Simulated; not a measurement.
# CsO8AuSe2, r2SCAN: a self-consistent calculation at fixed positions

Program: an electronic-structure code (development build), plane waves with its own PAW datasets. The cell is a known structure type with other elements put in, then strained and with its atoms displaced. It was generated, and needn't be a real material.

## Input

Lengths are in Å, energies in eV and positions fractional. Keys for the starting density, mixing and convergence are left out.

```yaml
crystal:
  lattice:
    - [0.069245, 5.248432, 0.131851]
    - [5.487005, -2.552761, -0.131816]
    - [3.452062, -0.12335, -6.636067]
  atoms:
    - { symbol: Cs, position: [0.516649, 0.031489, 0.481511] }
    - { symbol: O, position: [0.658943, 0.344788, 0.073087] }
    - { symbol: O, position: [0.352441, 0.646489, 0.93102] }
    - { symbol: Au, position: [0.975149, 0.996856, 0.009966] }
    - { symbol: O, position: [0.400868, 0.228487, 0.806764] }
    - { symbol: O, position: [0.088503, 0.722803, 0.223174] }
    - { symbol: O, position: [0.647562, 0.765749, 0.224479] }
    - { symbol: O, position: [0.877018, 0.281763, 0.776521] }
    - { symbol: Se, position: [0.70344, 0.400897, 0.830027] }
    - { symbol: Se, position: [0.317631, 0.632753, 0.150012] }
    - { symbol: O, position: [0.849352, 0.696942, 0.699159] }
    - { symbol: O, position: [0.155449, 0.284677, 0.340929] }
kpoints:
  mp_grid: { grid: [4, 4, 3], shift: [0.0, 0.5, 0.5] }
magnetization:
  spin_polarized: false
scf:
  occupations: { method: fermi_dirac }
  lower_state_search: "off"
hamiltonian:
  pseudopotentials: { kind: paw }
  xc: r2scan
basis:
  ecutwfc: 500
```

## Result

- Free energy: -34339.2590 eV per cell, -2861.6049 eV per atom (its zero depends on the PAW datasets)
- Energy extrapolated to zero smearing: -34339.2477 eV per cell
- Valence electrons: 108
- k-points at the start of the run: 24
- Spin: not polarised

Electrons near each atom are the smooth valence density's integral over a sphere (radii in Å: Cs 1.40, O 0.95, Au 1.40, Se 1.40). The spheres may overlap, only waves up to 11 Å⁻¹ are summed, and the values aren't ionic charges.

| Atom | Electrons |
|---|---|
| Cs 1 | 6.73 |
| O 2 | 5.74 |
| O 3 | 5.75 |
| Au 4 | 17.96 |
| O 5 | 5.94 |
| O 6 | 5.74 |
| O 7 | 5.71 |
| O 8 | 6.02 |
| Se 9 | 20.02 |
| Se 10 | 17.33 |
| O 11 | 6.12 |
| O 12 | 5.60 |

Long-wave Fourier components of the smooth valence density, as its integral over the cell times exp(-iG·r), in electrons:

| h k l | d, Å | Re | Im |
|---|---|---|---|
| 0 0 1 | 6.588 | 35.2 | -0.66 |
| 0 1 1 | 5.286 | 16.9 | -0.97 |
| 0 1 0 | 4.864 | -8.56 | 0.72 |
| 1 0 0 | 4.708 | 1.17 | 5.80 |
| 1 -1 0 | 4.527 | 1.87 | -1.29 |
| 1 -1 -1 | 4.298 | -15.3 | 3.70 |
| 1 0 1 | 4.213 | -16.9 | 1.32 |
| 0 1 2 | 3.642 | 46.3 | -3.25 |
| 1 0 -1 | 3.536 | 25.4 | 2.22 |
| 1 -1 1 | 3.342 | 27.7 | -0.53 |
| 0 0 2 | 3.294 | -10.2 | 0.86 |
| 0 1 -1 | 3.247 | -22.2 | 6.26 |
| 1 -1 -2 | 3.078 | 0.24 | 5.75 |
| 1 1 1 | 3.047 | 43.4 | 0.79 |

This state isn't known to be the ground state.
